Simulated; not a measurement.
# AsPt3, LDA: a self-consistent calculation at fixed positions

Program: an electronic-structure code (development build), plane waves with its own PAW datasets. The cell is a known structure type with other elements put in, then strained and with its atoms displaced. It was generated, and needn't be a real material.

## Input

Lengths are in Å, energies in eV and positions fractional. Keys for the starting density, mixing and convergence are left out.

```yaml
crystal:
  lattice:
    - [2.672253, 0.003793, -0.001095]
    - [0.006087, 4.420107, -0.10326]
    - [-0.001898, -0.111516, 4.905379]
  atoms:
    - { symbol: As, position: [0.993995, 0.008728, 0.980604] }
    - { symbol: Pt, position: [0.571352, 0.008878, 0.515346] }
    - { symbol: Pt, position: [0.992955, 0.526662, 0.660902] }
    - { symbol: Pt, position: [0.515659, 0.509627, 0.208901] }
kpoints:
  mp_grid: { grid: [7, 4, 4], shift: [0.5, 0.0, 0.5] }
magnetization:
  spin_polarized: false
scf:
  occupations: { method: fermi_dirac }
  lower_state_search: "off"
hamiltonian:
  pseudopotentials: { kind: paw }
  xc: lda
basis:
  ecutwfc: 420
```

## Result

- Free energy: -41507.9722 eV per cell, -10376.9930 eV per atom (its zero depends on the PAW datasets)
- Energy extrapolated to zero smearing: -41507.9232 eV per cell
- Valence electrons: 69
- k-points at the start of the run: 56
- Spin: not polarised

Electrons near each atom are the smooth valence density's integral over a sphere (radii in Å: As 1.40, Pt 1.40). The spheres may overlap, only waves up to 11 Å⁻¹ are summed, and the values aren't ionic charges.

| Atom | Electrons |
|---|---|
| As 1 | 14.22 |
| Pt 2 | 17.37 |
| Pt 3 | 17.38 |
| Pt 4 | 17.26 |

Long-wave Fourier components of the smooth valence density, as its integral over the cell times exp(-iG·r), in electrons:

| h k l | d, Å | Re | Im |
|---|---|---|---|
| 0 0 1 | 4.901 | -6.21 | 1.18 |
| 0 1 0 | 4.417 | -1.76 | 1.75 |
| 0 1 -1 | 3.359 | 2.79 | -4.80 |
| 0 1 1 | 3.208 | 1.15 | 3.10 |
| 1 0 0 | 2.672 | 0.56 | 5.92 |
| 0 0 2 | 2.451 | 5.50 | -11.7 |
| 1 0 -1 | 2.347 | 9.06 | -18.3 |
| 1 0 1 | 2.345 | 9.22 | 11.8 |
| 1 1 0 | 2.289 | 1.16 | 3.41 |
| 1 -1 0 | 2.284 | 0.96 | 1.80 |
| 0 2 0 | 2.208 | 29.8 | -5.07 |
| 0 1 -2 | 2.186 | 23.0 | -12.4 |
| 0 1 2 | 2.102 | 24.3 | 8.37 |
| 1 1 -1 | 2.094 | 20.9 | 7.86 |

This state isn't known to be the ground state.
